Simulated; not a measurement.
# ThCl6Cs2, r2SCAN: a self-consistent calculation at fixed positions

Program: an electronic-structure code (development build), plane waves with its own PAW datasets. The cell is strained, with displaced atoms. It was generated, and needn't be a real material.

## Input

Lengths are in Å, energies in eV and positions fractional. Keys for the starting density, mixing and convergence are left out.

```yaml
crystal:
  lattice:
    - [7.86902, -0.049488, 0.102389]
    - [-3.977368, 6.602419, 0.078457]
    - [0.081196, 0.118721, 6.147371]
  atoms:
    - { symbol: Th, position: [0.031828, 0.002847, 0.996032] }
    - { symbol: Cl, position: [0.161449, 0.826471, 0.257769] }
    - { symbol: Cl, position: [0.203041, 0.375393, 0.256535] }
    - { symbol: Cl, position: [0.647012, 0.827198, 0.267551] }
    - { symbol: Cl, position: [0.834901, 0.188467, 0.730839] }
    - { symbol: Cl, position: [0.348759, 0.198042, 0.717282] }
    - { symbol: Cl, position: [0.79979, 0.652733, 0.74856] }
    - { symbol: Cs, position: [0.316305, 0.675581, 0.755057] }
    - { symbol: Cs, position: [0.692771, 0.333821, 0.246282] }
kpoints:
  mp_grid: { grid: [3, 3, 3], shift: [0.5, 0.5, 0.5] }
magnetization:
  spin_polarized: false
scf:
  occupations: { method: fermi_dirac }
  lower_state_search: "off"
hamiltonian:
  pseudopotentials: { kind: paw }
  xc: r2scan
basis:
  ecutwfc: 500
```

## Result

- Free energy: -31138.6202 eV per cell, -3459.8467 eV per atom (its zero depends on the PAW datasets)
- Energy extrapolated to zero smearing: -31138.6202 eV per cell
- Valence electrons: 72
- k-points at the start of the run: 14
- Spin: not polarised

Electrons near each atom are the smooth valence density's integral over a sphere (radii in Å: Th 1.40, Cl 1.28, Cs 1.40). The spheres may overlap, only waves up to 11 Å⁻¹ are summed, and the values aren't ionic charges.

| Atom | Electrons |
|---|---|
| Th 1 | 8.31 |
| Cl 2 | 6.25 |
| Cl 3 | 6.18 |
| Cl 4 | 6.18 |
| Cl 5 | 6.18 |
| Cl 6 | 6.23 |
| Cl 7 | 6.19 |
| Cs 8 | 6.67 |
| Cs 9 | 6.67 |

Long-wave Fourier components of the smooth valence density, as its integral over the cell times exp(-iG·r), in electrons:

| h k l | d, Å | Re | Im |
|---|---|---|---|
| 1 -1 0 | 6.791 | 6.11 | -0.72 |
| 1 0 0 | 6.710 | 6.35 | -1.51 |
| 0 1 0 | 6.574 | 4.43 | 0.07 |
| 0 0 1 | 6.142 | 5.66 | 0.09 |
| 1 0 1 | 4.630 | 6.16 | -1.07 |
| 0 1 1 | 4.579 | 7.43 | 0.86 |
| 1 -1 1 | 4.561 | 6.86 | -0.26 |
| 1 -1 -1 | 4.549 | 4.92 | -2.37 |
| 1 0 -1 | 4.437 | 7.55 | -1.23 |
| 0 1 -1 | 4.402 | 3.75 | 0.97 |
| 2 -1 0 | 3.933 | 4.25 | -3.49 |
| 1 -2 0 | 3.851 | 4.99 | -1.66 |
| 1 1 0 | 3.806 | 5.63 | -0.63 |
| 2 -2 0 | 3.396 | -7.63 | -3.41 |

This state isn't known to be the ground state.
